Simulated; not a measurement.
# Yb4Cd2Sb4, a composed functional: a self-consistent calculation at fixed positions

Program: an electronic-structure code (development build), plane waves with its own PAW datasets. The cell matches entry 4109270 of the Crystallography Open Database, at 0.985 times its volume per atom.

## Input

Lengths are in Å, energies in eV and positions fractional. Keys for the starting density, mixing and convergence are left out.

```yaml
crystal:
  lattice:
    - [4.594535, 0.0, 0.0]
    - [2.297268, -8.663998, 0.0]
    - [0.0, 0.0, -7.140909]
  atoms:
    - { symbol: Yb, position: [0.30247, 0.39506, 0.47018] }
    - { symbol: Yb, position: [0.69753, 0.60494, 0.97018] }
    - { symbol: Yb, position: [0.47879, 0.04242, 0.77876] }
    - { symbol: Yb, position: [0.52121, 0.95758, 0.27876] }
    - { symbol: Cd, position: [0.09896, 0.80208, 0.60448] }
    - { symbol: Cd, position: [0.90104, 0.19792, 0.10448] }
    - { symbol: Sb, position: [0.06721, 0.86558, 0.0] }
    - { symbol: Sb, position: [0.93279, 0.13442, 0.5] }
    - { symbol: Sb, position: [0.32152, 0.35696, 0.98907] }
    - { symbol: Sb, position: [0.67848, 0.64304, 0.48907] }
kpoints:
  mp_grid: { grid: [4, 2, 3], shift: [0.0, 0.0, 0.5] }
magnetization:
  spin_polarized: false
scf:
  occupations: { method: methfessel_paxton, width: 0.1893 }
  lower_state_search: "off"
hamiltonian:
  pseudopotentials: { kind: paw }
  xc: { exchange: slater, correlation: pbe }
basis:
  ecutwfc: 420
```

## Result

- Free energy: -95160.9579 eV per cell, -9516.0958 eV per atom (its zero depends on the PAW datasets)
- Energy extrapolated to zero smearing: -95161.0492 eV per cell
- Valence electrons: 196
- k-points at the start of the run: 12
- Spin: not polarised

Electrons near each atom are the smooth valence density's integral over a sphere (radii in Å: Yb 1.40, Cd 1.40, Sb 1.40). The spheres may overlap, only waves up to 11 Å⁻¹ are summed, and the values aren't ionic charges.

| Atom | Electrons |
|---|---|
| Yb 1 | 21.96 |
| Yb 2 | 21.96 |
| Yb 3 | 22.06 |
| Yb 4 | 22.06 |
| Cd 5 | 18.80 |
| Cd 6 | 18.80 |
| Sb 7 | 13.20 |
| Sb 8 | 13.20 |
| Sb 9 | 13.18 |
| Sb 10 | 13.18 |

Long-wave Fourier components of the smooth valence density, as its integral over the cell times exp(-iG·r), in electrons:

| h k l | d, Å | Re | Im |
|---|---|---|---|
| 0 1 0 | 8.664 | 21.2 | 0.00 |
| 0 1 1 | 5.511 | -12.7 | -3.86 |
| 0 1 -1 | 5.511 | 12.7 | -3.86 |
| 1 0 0 | 4.441 | -14.1 | 0.00 |
| 1 1 0 | 4.441 | -14.1 | 0.00 |
| 0 2 0 | 4.332 | 9.70 | 0.00 |
| 1 0 1 | 3.771 | 10.5 | 20.0 |
| 1 0 -1 | 3.771 | -10.5 | 20.0 |
| 1 1 1 | 3.771 | -10.5 | -20.0 |
| 1 1 -1 | 3.771 | 10.5 | -20.0 |
| 0 2 1 | 3.704 | 12.2 | -11.9 |
| 0 2 -1 | 3.704 | -12.2 | -11.9 |
| 1 2 0 | 3.596 | 14.1 | 0.00 |
| 1 -1 0 | 3.596 | 14.1 | 0.00 |

This state isn't known to be the ground state.
